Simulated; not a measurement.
# Rh4O8Mg2S2Au3Tl, PBE: a self-consistent calculation at fixed positions

Program: an electronic-structure code (development build), plane waves with its own PAW datasets. The cell is a stack of two films. It was generated, and needn't be a real material.

## Input

Lengths are in Å, energies in eV and positions fractional. Keys for the starting density, mixing and convergence are left out.

```yaml
crystal:
  lattice:
    - [5.912091, -0.027695, 0.018121]
    - [2.932061, 5.065525, -0.014007]
    - [0.031455, -0.046236, 10.209539]
  atoms:
    - { symbol: Rh, position: [0.779844, 0.787744, 0.441912] }
    - { symbol: Rh, position: [0.621211, 0.629038, 0.189173] }
    - { symbol: Rh, position: [0.787771, 0.292368, 0.420937] }
    - { symbol: Rh, position: [0.253571, 0.810762, 0.42055] }
    - { symbol: O, position: [0.453724, 0.465774, 0.311017] }
    - { symbol: O, position: [0.939905, 0.960508, 0.301901] }
    - { symbol: O, position: [0.459857, 0.930778, 0.314226] }
    - { symbol: O, position: [0.291158, 0.775701, 0.055002] }
    - { symbol: O, position: [0.284705, 0.268938, 0.069202] }
    - { symbol: O, position: [0.78084, 0.756485, 0.060028] }
    - { symbol: O, position: [0.907455, 0.488791, 0.313171] }
    - { symbol: O, position: [0.783765, 0.303342, 0.066] }
    - { symbol: Mg, position: [0.946353, 0.954817, 0.119937] }
    - { symbol: Mg, position: [0.2646, 0.296073, 0.246039] }
    - { symbol: S, position: [0.857004, 0.314854, 0.73065] }
    - { symbol: S, position: [0.183336, 0.646294, 0.918656] }
    - { symbol: Au, position: [0.004399, 0.987378, 0.597004] }
    - { symbol: Au, position: [0.014281, 0.487379, 0.597977] }
    - { symbol: Au, position: [0.533153, 0.480387, 0.590719] }
    - { symbol: Tl, position: [0.495499, 0.987785, 0.820228] }
kpoints:
  mp_grid: { grid: [4, 4, 2], shift: [0.5, 0.0, 0.5] }
magnetization:
  spin_polarized: false
scf:
  occupations: { method: fermi_dirac }
  lower_state_search: "off"
hamiltonian:
  pseudopotentials: { kind: paw }
  xc: pbe
basis:
  ecutwfc: 420
```

## Result

- Free energy: -86676.2529 eV per cell, -4333.8126 eV per atom (its zero depends on the PAW datasets)
- Energy extrapolated to zero smearing: -86675.9989 eV per cell
- Valence electrons: 218
- k-points at the start of the run: 16
- Spin: not polarised

Electrons near each atom are the smooth valence density's integral over a sphere (radii in Å: Rh 1.40, O 0.95, Mg 1.40, S 1.32, Au 1.40, Tl 1.40). The spheres may overlap, only waves up to 11 Å⁻¹ are summed, and the values aren't ionic charges.

| Atom | Electrons |
|---|---|
| Rh 1 | 16.55 |
| Rh 2 | 16.64 |
| Rh 3 | 17.04 |
| Rh 4 | 16.83 |
| O 5 | 5.68 |
| O 6 | 5.67 |
| O 7 | 5.72 |
| O 8 | 5.60 |
| O 9 | 5.43 |
| O 10 | 5.53 |
| O 11 | 5.77 |
| O 12 | 5.50 |
| Mg 13 | 10.42 |
| Mg 14 | 10.12 |
| S 15 | 5.98 |
| S 16 | 5.07 |
| Au 17 | 18.55 |
| Au 18 | 18.26 |
| Au 19 | 18.39 |
| Tl 20 | 11.10 |

Long-wave Fourier components of the smooth valence density, as its integral over the cell times exp(-iG·r), in electrons:

| h k l | d, Å | Re | Im |
|---|---|---|---|
| 0 0 1 | 10.209 | -52.7 | -33.3 |
| 1 0 0 | 5.130 | 12.1 | 20.5 |
| 0 0 2 | 5.104 | 16.9 | -19.9 |
| 1 1 0 | 5.089 | 21.2 | -16.9 |
| 0 1 0 | 5.079 | -11.0 | 18.1 |
| 1 0 1 | 4.602 | -10.8 | -5.25 |
| 1 0 -1 | 4.566 | -24.9 | -19.5 |
| 0 1 -1 | 4.564 | 0.86 | -4.34 |
| 1 1 1 | 4.556 | -29.3 | 4.00 |
| 1 1 -1 | 4.553 | -12.9 | 7.90 |
| 0 1 1 | 4.531 | 22.9 | 0.16 |
| 1 0 2 | 3.636 | 21.8 | -11.4 |
| 0 1 -2 | 3.617 | 7.03 | -6.36 |
| 1 1 2 | 3.605 | 19.1 | -4.02 |

This state isn't known to be the ground state.
